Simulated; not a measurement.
# Ba4Y4Ag4Se12S, r2SCAN: a self-consistent calculation at fixed positions

Program: an electronic-structure code (development build), plane waves with its own PAW datasets. The cell is a crystal's, with a point defect. It was generated, and needn't be a real material.

## Input

Lengths are in Å, energies in eV and positions fractional. Keys for the starting density, mixing and convergence are left out.

```yaml
crystal:
  lattice:
    - [8.428953, 0.214881, -0.145411]
    - [1.92899, -6.923876, -0.027787]
    - [4.398559, 0.120513, -10.900641]
  atoms:
    - { symbol: Ba, position: [0.001731, 0.495985, 0.748771] }
    - { symbol: Ba, position: [0.508975, 0.484901, 0.745612] }
    - { symbol: Ba, position: [0.502908, 0.508769, 0.250344] }
    - { symbol: Ba, position: [0.001151, 0.506973, 0.248153] }
    - { symbol: "Y", position: [0.00462, 0.992757, 0.995413] }
    - { symbol: "Y", position: [0.50641, 0.00171, 0.996573] }
    - { symbol: "Y", position: [0.258216, 0.997777, 0.491741] }
    - { symbol: "Y", position: [0.749101, 0.993829, 0.496225] }
    - { symbol: Ag, position: [0.357205, 0.063231, 0.751607] }
    - { symbol: Ag, position: [0.855949, 0.067564, 0.751019] }
    - { symbol: Ag, position: [0.144677, 0.929876, 0.2528] }
    - { symbol: Ag, position: [0.638809, 0.939277, 0.250867] }
    - { symbol: Se, position: [0.201405, 0.279612, 0.947655] }
    - { symbol: Se, position: [0.703775, 0.281375, 0.949382] }
    - { symbol: Se, position: [0.093972, 0.729136, 0.451626] }
    - { symbol: Se, position: [0.601779, 0.719551, 0.440163] }
    - { symbol: Se, position: [0.297094, 0.716847, 0.051237] }
    - { symbol: Se, position: [0.795108, 0.724598, 0.050602] }
    - { symbol: Se, position: [0.408122, 0.26238, 0.549198] }
    - { symbol: Se, position: [0.909516, 0.282411, 0.545445] }
    - { symbol: Se, position: [0.16116, 0.842309, 0.750214] }
    - { symbol: Se, position: [0.663213, 0.8407, 0.748997] }
    - { symbol: Se, position: [0.335885, 0.164263, 0.25025] }
    - { symbol: Se, position: [0.834808, 0.157246, 0.250841] }
    - { symbol: S, position: [0.814312, 0.534724, 0.506424] }
kpoints:
  mp_grid: { grid: [3, 3, 2], shift: [0.5, 0.5, 0.5] }
magnetization:
  spin_polarized: false
scf:
  occupations: { method: gaussian, width: 0.0347 }
  lower_state_search: "off"
hamiltonian:
  pseudopotentials: { kind: paw }
  xc: r2scan
basis:
  ecutwfc: 500
```

## Result

- Free energy: -136393.7806 eV per cell, -5455.7512 eV per atom (its zero depends on the PAW datasets)
- Energy extrapolated to zero smearing: -136393.7806 eV per cell
- Valence electrons: 358
- k-points at the start of the run: 9
- Spin: not polarised

Electrons near each atom are the smooth valence density's integral over a sphere (radii in Å: Ba 1.40, Y 1.40, Ag 1.40, Se 1.40, S 1.32). The spheres may overlap, only waves up to 11 Å⁻¹ are summed, and the values aren't ionic charges.

| Atom | Electrons |
|---|---|
| Ba 1 | 7.34 |
| Ba 2 | 7.36 |
| Ba 3 | 7.35 |
| Ba 4 | 7.40 |
| Y 5 | 8.73 |
| Y 6 | 8.72 |
| Y 7 | 8.79 |
| Y 8 | 8.76 |
| Ag 9 | 18.22 |
| Ag 10 | 18.19 |
| Ag 11 | 18.19 |
| Ag 12 | 18.24 |
| Se 13 | 15.14 |
| Se 14 | 15.14 |
| Se 15 | 15.20 |
| Se 16 | 15.31 |
| Se 17 | 15.13 |
| Se 18 | 15.16 |
| Se 19 | 15.17 |
| Se 20 | 15.73 |
| Se 21 | 15.21 |
| Se 22 | 15.22 |
| Se 23 | 15.22 |
| Se 24 | 15.21 |
| S 25 | 6.09 |

Long-wave Fourier components of the smooth valence density, as its integral over the cell times exp(-iG·r), in electrons:

| h k l | d, Å | Re | Im |
|---|---|---|---|
| 0 0 1 | 10.823 | -6.11 | -1.22 |
| 1 0 1 | 7.733 | -2.35 | -3.48 |
| 1 0 0 | 7.564 | 1.47 | 5.77 |
| 0 1 0 | 6.971 | 76.2 | 1.59 |
| 1 1 1 | 5.896 | 4.81 | 4.76 |
| 0 1 -1 | 5.864 | -13.0 | -1.31 |
| 0 1 1 | 5.857 | 18.3 | -0.69 |
| 1 1 0 | 5.823 | -4.78 | -3.17 |
| 1 0 2 | 5.502 | 3.34 | 4.37 |
| 0 0 2 | 5.412 | -21.6 | 4.61 |
| 1 0 -1 | 5.322 | -1.80 | -5.55 |
| 1 1 2 | 4.708 | -1.37 | -2.39 |
| 1 -1 1 | 4.671 | 2.99 | 6.60 |
| 1 -1 0 | 4.631 | -2.14 | -6.78 |

This state isn't known to be the ground state.
